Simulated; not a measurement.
# Sr2Ni4P8As, r2SCAN +U: a self-consistent calculation at fixed positions

Program: an electronic-structure code (development build), plane waves with its own PAW datasets. The cell is a crystal's, with a point defect. It was generated, and needn't be a real material.

## Input

Lengths are in Å, energies in eV and positions fractional. Keys for the starting density, mixing and convergence are left out.

```yaml
crystal:
  lattice:
    - [-5.431281, -0.000519, 0.130563]
    - [2.477316, 0.111121, 9.794459]
    - [2.716118, 4.82755, -0.009377]
  atoms:
    - { symbol: Sr, position: [0.645138, 0.269216, 0.271142] }
    - { symbol: Sr, position: [0.417278, 0.724294, 0.775614] }
    - { symbol: Ni, position: [0.015815, 0.013947, 0.266638] }
    - { symbol: Ni, position: [0.299539, 0.47907, 0.266286] }
    - { symbol: Ni, position: [0.991213, 0.955597, 0.766973] }
    - { symbol: Ni, position: [0.772138, 0.500634, 0.750991] }
    - { symbol: P, position: [0.328448, 0.12177, 0.648529] }
    - { symbol: P, position: [0.881903, 0.128866, 0.899695] }
    - { symbol: P, position: [0.043365, 0.393371, 0.858645] }
    - { symbol: P, position: [0.339132, 0.390777, 0.663856] }
    - { symbol: P, position: [0.660671, 0.863927, 0.378738] }
    - { symbol: P, position: [0.196991, 0.878315, 0.170621] }
    - { symbol: P, position: [0.965503, 0.646489, 0.15904] }
    - { symbol: P, position: [0.632338, 0.623357, 0.404287] }
    - { symbol: As, position: [0.495518, 0.988899, 0.990135] }
kpoints:
  mp_grid: { grid: [4, 2, 4], shift: [0.5, 0.0, 0.5] }
magnetization:
  spin_polarized: false
scf:
  occupations: { method: fermi_dirac }
  lower_state_search: "off"
hamiltonian:
  pseudopotentials: { kind: paw }
  xc: r2scan
  hubbard:
    projectors: all-electron-ortho-atomic
    sites: [{ species: Ni, l: d, u_eff: 3.42 }]
total_charge: 1
basis:
  ecutwfc: 500
```

## Result

- Free energy: -41436.1427 eV per cell, -2762.4095 eV per atom (its zero depends on the PAW datasets)
- Energy extrapolated to zero smearing: -41436.0410 eV per cell
- Valence electrons: 146
- k-points at the start of the run: 16
- Spin: not polarised

Electrons near each atom are the smooth valence density's integral over a sphere (radii in Å: Sr 1.40, Ni 1.38, P 1.39, As 1.40). The spheres may overlap, only waves up to 11 Å⁻¹ are summed, and the values aren't ionic charges.

| Atom | Electrons |
|---|---|
| Sr 1 | 7.98 |
| Sr 2 | 8.06 |
| Ni 3 | 18.40 |
| Ni 4 | 18.41 |
| Ni 5 | 18.31 |
| Ni 6 | 18.69 |
| P 7 | 4.77 |
| P 8 | 4.70 |
| P 9 | 5.44 |
| P 10 | 4.67 |
| P 11 | 5.01 |
| P 12 | 5.24 |
| P 13 | 4.36 |
| P 14 | 5.22 |
| As 15 | 14.92 |

Eigenvalues of the Hubbard occupation matrices (for one spin):

- Ni 3 3d: 0.84 0.87 0.91 0.92 0.95
- Ni 4 3d: 0.84 0.87 0.90 0.93 0.95
- Ni 5 3d: 0.84 0.89 0.91 0.92 0.95
- Ni 6 3d: 0.86 0.87 0.89 0.93 0.95

Long-wave Fourier components of the smooth valence density, as its integral over the cell times exp(-iG·r), in electrons:

| h k l | d, Å | Re | Im |
|---|---|---|---|
| 0 1 0 | 9.849 | 10.7 | 3.25 |
| 0 2 0 | 4.925 | 60.5 | 10.9 |
| 0 0 1 | 4.826 | 10.6 | 1.07 |
| 1 0 0 | 4.654 | 9.12 | 0.06 |
| 1 0 -1 | 4.634 | 18.2 | -4.95 |
| 1 -1 -1 | 4.569 | -37.6 | 6.70 |
| 1 -1 0 | 4.543 | 20.0 | -2.20 |
| 0 1 1 | 4.374 | 6.23 | 0.11 |
| 0 1 -1 | 4.295 | 21.7 | 3.35 |
| 1 1 0 | 3.938 | 22.0 | -1.84 |
| 1 1 -1 | 3.897 | -35.8 | 6.24 |
| 1 -2 -1 | 3.784 | 7.94 | -5.99 |
| 1 -2 0 | 3.744 | 15.4 | -5.44 |
| 0 2 1 | 3.487 | 5.36 | 2.49 |

This state isn't known to be the ground state.
